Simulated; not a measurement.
# Ca2Ti2O6, r2SCAN +U: a self-consistent calculation at fixed positions

Program: an electronic-structure code (development build), plane waves with its own PAW datasets. The cell matches entry 1011211 of the Crystallography Open Database, at 0.969 times its volume per atom.

## Input

Lengths are in Å, energies in eV and positions fractional. Keys for the starting density, mixing and convergence are left out.

```yaml
crystal:
  lattice:
    - [7.51153356, 0.0, 0.0]
    - [0.0, 3.75576678, 0.0]
    - [0.0, 0.0, 3.75576678]
  atoms:
    - { symbol: Ca, position: [0.0, 0.0, 0.0] }
    - { symbol: Ca, position: [0.5, 0.0, 0.0] }
    - { symbol: Ti, position: [0.25, 0.5, 0.5], spin: 1.0 }
    - { symbol: Ti, position: [0.75, 0.5, 0.5], spin: 1.0 }
    - { symbol: O, position: [0.25, 0.5, 0.0] }
    - { symbol: O, position: [0.75, 0.5, 0.0] }
    - { symbol: O, position: [0.0, 0.5, 0.5] }
    - { symbol: O, position: [0.5, 0.5, 0.5] }
    - { symbol: O, position: [0.25, 0.0, 0.5] }
    - { symbol: O, position: [0.75, 0.0, 0.5] }
kpoints:
  mp_grid: { grid: [3, 5, 5], shift: [0.0, 0.0, 0.0] }
magnetization:
  spin_polarized: true
scf:
  occupations: { method: fermi_dirac, width: 0.1441 }
hamiltonian:
  pseudopotentials: { kind: paw }
  xc: r2scan
  hubbard:
    projectors: all-electron-ortho-atomic
    sites: [{ species: Ti, l: d, u_eff: 5.28 }]
total_charge: -1
basis:
  ecutwfc: 500
```

## Result

- Free energy: -12058.5997 eV per cell, -1205.8600 eV per atom (its zero depends on the PAW datasets)
- Energy extrapolated to zero smearing: -12058.5796 eV per cell
- Valence electrons: 81
- k-points at the start of the run: 38 (the crystal's symmetry wasn't imposed)
- Spin: collinear
- Total spin moment of the cell: about 1.0 μB

Electrons near each atom are the smooth valence density's integral over a sphere (radii in Å: Ca 1.40, Ti 1.40, O 0.95). The spheres may overlap, only waves up to 11 Å⁻¹ are summed, and the values aren't ionic charges. The spin moments are the program's own, from other spheres that don't overlap.

| Atom | Electrons | Spin moment, μB |
|---|---|---|
| Ca 1 | 8.47 | 0.01 |
| Ca 2 | 8.47 | 0.01 |
| Ti 3 | 12.92 | 0.29 |
| Ti 4 | 12.96 | 0.44 |
| O 5 | 5.91 | -0.02 |
| O 6 | 5.91 | -0.04 |
| O 7 | 5.92 | -0.01 |
| O 8 | 5.92 | -0.01 |
| O 9 | 5.91 | -0.02 |
| O 10 | 5.93 | -0.02 |

Long-wave Fourier components of the smooth valence density, as its integral over the cell times exp(-iG·r), in electrons:

| h k l | d, Å | Re | Im |
|---|---|---|---|
| 1 0 0 | 7.511 | 0.00 | 0.03 |
| 0 0 1 | 3.756 | -13.8 | 0.00 |
| 0 1 0 | 3.756 | -13.9 | 0.00 |
| 2 0 0 | 3.756 | -13.8 | 0.00 |
| 1 0 1 | 3.359 | 0.00 | -0.02 |
| 1 0 -1 | 3.359 | 0.00 | -0.02 |
| 1 1 0 | 3.359 | 0.00 | -0.07 |
| 1 -1 0 | 3.359 | 0.00 | -0.07 |
| 0 1 1 | 2.656 | 14.6 | 0.00 |
| 0 1 -1 | 2.656 | 14.6 | 0.00 |
| 2 0 1 | 2.656 | 14.6 | 0.00 |
| 2 0 -1 | 2.656 | 14.6 | 0.00 |
| 2 1 0 | 2.656 | 14.6 | 0.00 |
| 2 -1 0 | 2.656 | 14.6 | 0.00 |

This state isn't known to be the ground state.
